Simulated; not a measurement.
# Si, PBEsol: a self-consistent calculation at fixed positions

Program: an electronic-structure code (development build), plane waves with its own PAW datasets. The cell is a known structure type with other elements put in, at an estimated volume. It was generated, and needn't be a real material.

## Input

Lengths are in Å, energies in eV and positions fractional. Keys for the starting density, mixing and convergence are left out.

```yaml
crystal:
  lattice:
    - [0.0, 2.678815, 0.0]
    - [2.678815, 0.0, 0.0]
    - [1.339407, 1.339407, -2.45497]
  atoms:
    - { symbol: Si, position: [0.0, 0.0, 0.0] }
kpoints:
  mp_grid: { grid: [8, 8, 7], shift: [0.5, 0.5, 0.0] }
magnetization:
  spin_polarized: false
scf:
  occupations: { method: fermi_dirac, width: 0.0221 }
  lower_state_search: "off"
hamiltonian:
  pseudopotentials: { kind: paw }
  xc: pbesol
basis:
  ecutwfc: 420
```

## Result

- Free energy: -620.9524 eV per cell, -620.9524 eV per atom (its zero depends on the PAW datasets)
- Energy extrapolated to zero smearing: -620.9520 eV per cell
- Valence electrons: 4
- k-points at the start of the run: 128
- Spin: not polarised

Electrons near each atom are the smooth valence density's integral over a sphere (radii in Å: Si 1.40). The spheres may overlap, only waves up to 11 Å⁻¹ are summed, and the values aren't ionic charges.

| Atom | Electrons |
|---|---|
| Si 1 | 3.06 |

Long-wave Fourier components of the smooth valence density, as its integral over the cell times exp(-iG·r), in electrons:

| h k l | d, Å | Re | Im |
|---|---|---|---|
| 0 0 1 | 2.455 | 0.47 | 0.00 |
| 0 1 1 | 2.352 | 0.31 | 0.00 |
| 1 0 1 | 2.352 | 0.31 | 0.00 |
| 0 1 0 | 2.352 | 0.31 | 0.00 |
| 1 0 0 | 2.352 | 0.31 | 0.00 |
| 1 1 1 | 1.894 | -0.10 | 0.00 |
| 1 -1 0 | 1.894 | -0.10 | 0.00 |
| 1 1 0 | 1.500 | -0.16 | 0.00 |
| 1 1 2 | 1.500 | -0.16 | 0.00 |
| 1 -1 1 | 1.500 | -0.16 | 0.00 |
| 1 -1 -1 | 1.500 | -0.16 | 0.00 |
| 0 1 2 | 1.397 | -0.12 | 0.00 |
| 0 1 -1 | 1.397 | -0.12 | 0.00 |
| 1 0 2 | 1.397 | -0.12 | 0.00 |

This state isn't known to be the ground state.
